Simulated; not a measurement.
# CdCl2, PBEsol: a self-consistent calculation at fixed positions

Program: an electronic-structure code (development build), plane waves with its own PAW datasets. The cell is a known structure type with other elements put in, at an estimated volume. It was generated, and needn't be a real material.

## Input

Lengths are in Å, energies in eV and positions fractional. Keys for the starting density, mixing and convergence are left out.

```yaml
crystal:
  lattice:
    - [1.894352, 3.281114, 0.0]
    - [-1.894352, 3.281114, 0.0]
    - [0.0, -2.187406, 5.969205]
  atoms:
    - { symbol: Cd, position: [0.0, 0.0, 0.0] }
    - { symbol: Cl, position: [0.25, 0.25, 0.75] }
    - { symbol: Cl, position: [0.75, 0.75, 0.25] }
kpoints:
  mp_grid: { grid: [6, 6, 3], shift: [0.5, 0.5, 0.5] }
magnetization:
  spin_polarized: false
scf:
  occupations: { method: fermi_dirac }
  lower_state_search: "off"
hamiltonian:
  pseudopotentials: { kind: paw }
  xc: pbesol
basis:
  ecutwfc: 420
```

## Result

- Free energy: -10308.9177 eV per cell, -3436.3059 eV per atom (its zero depends on the PAW datasets)
- Energy extrapolated to zero smearing: -10308.9177 eV per cell
- Valence electrons: 34
- k-points at the start of the run: 33
- Spin: not polarised

Electrons near each atom are the smooth valence density's integral over a sphere (radii in Å: Cd 1.40, Cl 1.28). The spheres may overlap, only waves up to 11 Å⁻¹ are summed, and the values aren't ionic charges.

| Atom | Electrons |
|---|---|
| Cd 1 | 18.60 |
| Cl 2 | 6.18 |
| Cl 3 | 6.18 |

Long-wave Fourier components of the smooth valence density, as its integral over the cell times exp(-iG·r), in electrons:

| h k l | d, Å | Re | Im |
|---|---|---|---|
| 0 0 1 | 5.969 | 17.7 | 0.00 |
| 0 1 0 | 3.227 | 14.0 | 0.00 |
| 1 1 -1 | 3.227 | 14.0 | 0.00 |
| 1 0 0 | 3.227 | 14.0 | 0.00 |
| 0 1 -1 | 3.081 | 6.40 | 0.00 |
| 1 1 0 | 3.081 | 6.40 | 0.00 |
| 1 0 -1 | 3.081 | 6.40 | 0.00 |
| 0 0 2 | 2.985 | 6.50 | 0.00 |
| 0 1 1 | 2.647 | 18.0 | 0.00 |
| 1 1 -2 | 2.647 | 18.0 | 0.00 |
| 1 0 1 | 2.647 | 18.0 | 0.00 |
| 0 1 -2 | 2.419 | 11.3 | 0.00 |
| 1 1 1 | 2.419 | 11.3 | 0.00 |
| 1 0 -2 | 2.419 | 11.3 | 0.00 |

This state isn't known to be the ground state.
